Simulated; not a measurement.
# Cd2Sb2CaZn, r2SCAN: a self-consistent calculation at fixed positions

Program: an electronic-structure code (development build), plane waves with its own PAW datasets. The cell is a crystal's, with a point defect. It was generated, and needn't be a real material.

## Input

Lengths are in Å, energies in eV and positions fractional. Keys for the starting density, mixing and convergence are left out.

```yaml
crystal:
  lattice:
    - [2.398002, 4.153471, -0.003152]
    - [-2.402311, 4.155959, -0.000315]
    - [-0.004635, -0.003271, 7.841354]
  atoms:
    - { symbol: Cd, position: [0.329004, 0.332552, 0.616623] }
    - { symbol: Cd, position: [0.650958, 0.734933, 0.344639] }
    - { symbol: Sb, position: [0.337996, 0.254768, 0.244424] }
    - { symbol: Sb, position: [0.692226, 0.640088, 0.754362] }
    - { symbol: Ca, position: [0.967949, 0.980199, 0.027883] }
    - { symbol: Zn, position: [0.953152, 0.904308, 0.536166] }
kpoints:
  mp_grid: { grid: [4, 4, 3], shift: [0.0, 0.0, 0.0] }
magnetization:
  spin_polarized: false
scf:
  occupations: { method: fermi_dirac }
  lower_state_search: "off"
hamiltonian:
  pseudopotentials: { kind: paw }
  xc: r2scan
basis:
  ecutwfc: 500
```

## Result

- Free energy: -34681.5388 eV per cell, -5780.2565 eV per atom (its zero depends on the PAW datasets)
- Energy extrapolated to zero smearing: -34681.5094 eV per cell
- Valence electrons: 92
- k-points at the start of the run: 26
- Spin: not polarised

Electrons near each atom are the smooth valence density's integral over a sphere (radii in Å: Cd 1.40, Sb 1.40, Ca 1.40, Zn 1.40). The spheres may overlap, only waves up to 11 Å⁻¹ are summed, and the values aren't ionic charges.

| Atom | Electrons |
|---|---|
| Cd 1 | 18.81 |
| Cd 2 | 18.99 |
| Sb 3 | 13.38 |
| Sb 4 | 13.14 |
| Ca 5 | 8.33 |
| Zn 6 | 11.30 |

Long-wave Fourier components of the smooth valence density, as its integral over the cell times exp(-iG·r), in electrons:

| h k l | d, Å | Re | Im |
|---|---|---|---|
| 0 0 1 | 7.841 | -25.8 | -1.99 |
| 0 1 0 | 4.158 | -1.91 | 5.82 |
| 1 1 0 | 4.155 | -22.6 | 9.40 |
| 1 0 0 | 4.155 | -10.6 | 4.07 |
| 0 0 2 | 3.921 | -10.8 | -7.75 |
| 0 1 1 | 3.675 | 6.77 | -12.8 |
| 1 0 -1 | 3.673 | 7.23 | -3.50 |
| 0 1 -1 | 3.673 | 3.07 | 6.35 |
| 1 1 -1 | 3.672 | 15.5 | -17.0 |
| 1 1 1 | 3.670 | 8.71 | -1.27 |
| 1 0 1 | 3.669 | 7.62 | 6.77 |
| 0 1 2 | 2.854 | -5.46 | 1.02 |
| 1 0 -2 | 2.853 | 42.3 | 3.20 |
| 1 1 -2 | 2.853 | 0.58 | 20.4 |

This state isn't known to be the ground state.
